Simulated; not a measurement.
# La3Mg3Bi3, r2SCAN: a self-consistent calculation at fixed positions

Program: an electronic-structure code (development build), plane waves with its own PAW datasets. The cell is a known structure type with other elements put in, at an estimated volume. It was generated, and needn't be a real material.

## Input

Lengths are in Å, energies in eV and positions fractional. Keys for the starting density, mixing and convergence are left out.

```yaml
crystal:
  lattice:
    - [8.367816, 0.0, 0.0]
    - [-4.183908, 7.246742, 0.0]
    - [0.0, 0.0, 4.565834]
  atoms:
    - { symbol: La, position: [0.58449, 0.0, 0.0] }
    - { symbol: La, position: [0.41551, 0.41551, 0.0] }
    - { symbol: La, position: [0.0, 0.58449, 0.0] }
    - { symbol: Mg, position: [0.239, 0.0, 0.5] }
    - { symbol: Mg, position: [0.761, 0.761, 0.5] }
    - { symbol: Mg, position: [0.0, 0.239, 0.5] }
    - { symbol: Bi, position: [0.3333, 0.6667, 0.5] }
    - { symbol: Bi, position: [0.6667, 0.3333, 0.5] }
    - { symbol: Bi, position: [0.0, 0.0, 0.0] }
kpoints:
  mp_grid: { grid: [3, 3, 4], shift: [0.0, 0.0, 0.0] }
magnetization:
  spin_polarized: false
scf:
  occupations: { method: cold, width: 0.0478 }
  lower_state_search: "off"
hamiltonian:
  pseudopotentials: { kind: paw }
  xc: r2scan
basis:
  ecutwfc: 500
```

## Result

- Free energy: -61811.9670 eV per cell, -6867.9963 eV per atom (its zero depends on the PAW datasets)
- Energy extrapolated to zero smearing: -61811.9658 eV per cell
- Valence electrons: 108
- k-points at the start of the run: 12
- Spin: not polarised

Electrons near each atom are the smooth valence density's integral over a sphere (radii in Å: La 1.40, Mg 1.40, Bi 1.40). The spheres may overlap, only waves up to 11 Å⁻¹ are summed, and the values aren't ionic charges.

| Atom | Electrons |
|---|---|
| La 1 | 8.16 |
| La 2 | 8.16 |
| La 3 | 8.16 |
| Mg 4 | 8.79 |
| Mg 5 | 8.79 |
| Mg 6 | 8.79 |
| Bi 7 | 13.00 |
| Bi 8 | 13.00 |
| Bi 9 | 12.96 |

Long-wave Fourier components of the smooth valence density, as its integral over the cell times exp(-iG·r), in electrons:

| h k l | d, Å | Re | Im |
|---|---|---|---|
| 0 1 0 | 7.247 | 3.97 | 0.00 |
| 1 0 0 | 7.247 | 3.97 | 0.00 |
| 1 -1 0 | 7.247 | 3.96 | 0.00 |
| 0 0 1 | 4.566 | -16.0 | 0.00 |
| 1 1 0 | 4.184 | 17.2 | -3.21 |
| 1 -2 0 | 4.184 | 17.2 | -3.21 |
| 2 -1 0 | 4.184 | 17.2 | 3.21 |
| 0 1 1 | 3.863 | 6.98 | 0.00 |
| 0 1 -1 | 3.863 | 6.98 | 0.00 |
| 1 0 1 | 3.863 | 6.98 | 0.00 |
| 1 0 -1 | 3.863 | 6.98 | 0.00 |
| 1 -1 1 | 3.863 | 6.99 | 0.00 |
| 1 -1 -1 | 3.863 | 6.99 | 0.00 |
| 0 2 0 | 3.623 | 2.73 | 0.00 |

This state isn't known to be the ground state.
